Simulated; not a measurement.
# CrH2, PBE: a self-consistent calculation at fixed positions

Program: an electronic-structure code (development build), plane waves with its own PAW datasets. The cell is a known structure type with other elements put in, at an estimated volume. It was generated, and needn't be a real material.

## Input

Lengths are in Å, energies in eV and positions fractional. Keys for the starting density, mixing and convergence are left out.

```yaml
crystal:
  lattice:
    - [0.0, 2.289391, 2.289391]
    - [2.289391, 0.0, 2.289391]
    - [2.289391, 2.289391, 0.0]
  atoms:
    - { symbol: Cr, position: [0.0, 0.0, 0.0] }
    - { symbol: H, position: [0.25, 0.25, 0.25] }
    - { symbol: H, position: [0.75, 0.75, 0.75] }
kpoints:
  mp_grid: { grid: [7, 7, 7], shift: [0.0, 0.0, 0.0] }
magnetization:
  spin_polarized: false
scf:
  occupations: { method: fermi_dirac }
  lower_state_search: "off"
hamiltonian:
  pseudopotentials: { kind: paw }
  xc: pbe
basis:
  ecutwfc: 420
```

## Result

- Free energy: -3408.3648 eV per cell, -1136.1216 eV per atom (its zero depends on the PAW datasets)
- Energy extrapolated to zero smearing: -3408.3067 eV per cell
- Valence electrons: 16
- k-points at the start of the run: 20
- Spin: not polarised

Electrons near each atom are the smooth valence density's integral over a sphere (radii in Å: Cr 1.40, H 0.66). The spheres may overlap, only waves up to 11 Å⁻¹ are summed, and the values aren't ionic charges.

| Atom | Electrons |
|---|---|
| Cr 1 | 13.13 |
| H 2 | 0.65 |
| H 3 | 0.65 |

Long-wave Fourier components of the smooth valence density, as its integral over the cell times exp(-iG·r), in electrons:

| h k l | d, Å | Re | Im |
|---|---|---|---|
| 0 0 1 | 2.644 | 8.48 | 0.00 |
| 0 1 0 | 2.644 | 8.48 | 0.00 |
| 1 0 0 | 2.644 | 8.48 | 0.00 |
| 1 1 1 | 2.644 | 8.48 | 0.00 |
| 0 1 1 | 2.289 | 6.55 | 0.00 |
| 1 0 1 | 2.289 | 6.55 | 0.00 |
| 1 1 0 | 2.289 | 6.55 | 0.00 |
| 0 1 -1 | 1.619 | 5.65 | 0.00 |
| 1 0 -1 | 1.619 | 5.65 | 0.00 |
| 1 1 2 | 1.619 | 5.65 | 0.00 |
| 1 -1 0 | 1.619 | 5.65 | 0.00 |
| 1 2 1 | 1.619 | 5.65 | 0.00 |
| 2 1 1 | 1.619 | 5.65 | 0.00 |
| 0 1 2 | 1.381 | 3.89 | 0.00 |

This state isn't known to be the ground state.
